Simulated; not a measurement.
# VB, HSE06: a self-consistent calculation at fixed positions

Program: an electronic-structure code (development build), plane waves with its own PAW datasets. The cell is a known structure type with other elements put in, at an estimated volume. It was generated, and needn't be a real material.

## Input

Lengths are in Å, energies in eV and positions fractional. Keys for the starting density, mixing and convergence are left out.

```yaml
crystal:
  lattice:
    - [0.0, 2.122318, 2.122318]
    - [2.122318, 0.0, 2.122318]
    - [2.122318, 2.122318, 0.0]
  atoms:
    - { symbol: V, position: [0.0, 0.0, 0.0] }
    - { symbol: B, position: [0.5, 0.5, 0.5] }
kpoints:
  mp_grid: { grid: [5, 5, 5], shift: [0, 0, 0] }
magnetization:
  spin_polarized: false
scf:
  occupations: { method: cold, width: 0.0108 }
hamiltonian:
  pseudopotentials: { kind: paw }
  xc: hse06
basis:
  ecutwfc: 420
```

## Result

The hybrid ran on the mesh above. Its free energy and density were then corrected to a 7×7×7 mesh, by adding the change that a PBE run showed between the two meshes.

- Free energy: -3068.0631 eV per cell, -1534.0316 eV per atom (its zero depends on the PAW datasets)
- Valence electrons: 16
- k-points at the start of the run: 10
- Spin: not polarised

Electrons near each atom are the smooth valence density's integral over a sphere (radii in Å: V 1.40, B 1.15). The spheres may overlap, only waves up to 11 Å⁻¹ are summed, and the values aren't ionic charges.

| Atom | Electrons |
|---|---|
| V 1 | 12.89 |
| B 2 | 3.23 |

Long-wave Fourier components of the smooth valence density, as the integral over the cell of the density times exp(-iG·r), in electrons:

| h k l | d, Å | Re | Im |
|---|---|---|---|
| 0 0 1 | 2.451 | 6.02 | 0.00 |
| 0 1 0 | 2.451 | 6.02 | 0.00 |
| 1 0 0 | 2.451 | 6.02 | 0.00 |
| 1 1 1 | 2.451 | 6.02 | 0.00 |
| 0 1 1 | 2.122 | 6.63 | 0.00 |
| 1 0 1 | 2.122 | 6.63 | 0.00 |
| 1 1 0 | 2.122 | 6.63 | 0.00 |
| 0 1 -1 | 1.501 | 3.75 | 0.00 |
| 1 0 -1 | 1.501 | 3.75 | 0.00 |
| 1 1 2 | 1.501 | 3.75 | 0.00 |
| 1 2 1 | 1.501 | 3.75 | 0.00 |
| 1 -1 0 | 1.501 | 3.75 | 0.00 |
| 2 1 1 | 1.501 | 3.75 | 0.00 |
| 0 1 2 | 1.280 | 2.73 | 0.00 |

This state isn't known to be the ground state.
